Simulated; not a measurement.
# Pt5Ce, PBE: a self-consistent calculation at fixed positions

Program: an electronic-structure code (development build), plane waves with its own PAW datasets. The cell is strained, with displaced atoms. It was generated, and needn't be a real material.

## Input

Lengths are in Å, energies in eV and positions fractional. Keys for the starting density, mixing and convergence are left out.

```yaml
crystal:
  lattice:
    - [5.206633, 0.017986, 0.02476]
    - [-2.58774, 4.477105, 0.012374]
    - [0.020209, 0.02333, 4.219212]
  atoms:
    - { symbol: Pt, position: [0.478992, 0.988627, 0.635638] }
    - { symbol: Pt, position: [0.437871, 0.442757, 0.498979] }
    - { symbol: Pt, position: [0.014764, 0.494108, 0.563022] }
    - { symbol: Ce, position: [0.987281, 0.984323, 0.992652] }
    - { symbol: Pt, position: [0.310779, 0.633566, 0.971406] }
    - { symbol: Pt, position: [0.621672, 0.341827, 0.003818] }
kpoints:
  mp_grid: { grid: [4, 4, 4], shift: [0.5, 0.5, 0.0] }
magnetization:
  spin_polarized: false
scf:
  occupations: { method: fermi_dirac, width: 0.0179 }
  lower_state_search: "off"
hamiltonian:
  pseudopotentials: { kind: paw }
  xc: pbe
basis:
  ecutwfc: 420
```

## Result

- Free energy: -69186.4985 eV per cell, -11531.0831 eV per atom (its zero depends on the PAW datasets)
- Energy extrapolated to zero smearing: -69186.4953 eV per cell
- Valence electrons: 102
- k-points at the start of the run: 32
- Spin: not polarised

Electrons near each atom are the smooth valence density's integral over a sphere (radii in Å: Pt 1.40, Ce 1.40). The spheres may overlap, only waves up to 11 Å⁻¹ are summed, and the values aren't ionic charges.

| Atom | Electrons |
|---|---|
| Pt 1 | 18.07 |
| Pt 2 | 17.69 |
| Pt 3 | 17.76 |
| Ce 4 | 9.46 |
| Pt 5 | 18.17 |
| Pt 6 | 17.71 |

Long-wave Fourier components of the smooth valence density, as its integral over the cell times exp(-iG·r), in electrons:

| h k l | d, Å | Re | Im |
|---|---|---|---|
| 1 0 0 | 4.516 | -21.1 | -11.4 |
| 1 -1 0 | 4.490 | -15.4 | 0.03 |
| 0 1 0 | 4.486 | -23.0 | -5.13 |
| 0 0 1 | 4.219 | -1.02 | 18.0 |
| 1 0 1 | 3.104 | 3.48 | -0.17 |
| 0 1 1 | 3.090 | 2.53 | 6.25 |
| 1 -1 1 | 3.079 | 2.12 | -15.7 |
| 1 -1 -1 | 3.070 | 6.28 | 10.8 |
| 1 0 -1 | 3.062 | -3.53 | 8.28 |
| 0 1 -1 | 3.057 | 6.84 | -0.15 |
| 2 -1 0 | 2.603 | 11.7 | 6.35 |
| 1 1 0 | 2.601 | 9.38 | 10.8 |
| 1 -2 0 | 2.586 | 11.7 | 2.21 |
| 2 0 0 | 2.258 | 17.5 | 3.96 |

This state isn't known to be the ground state.
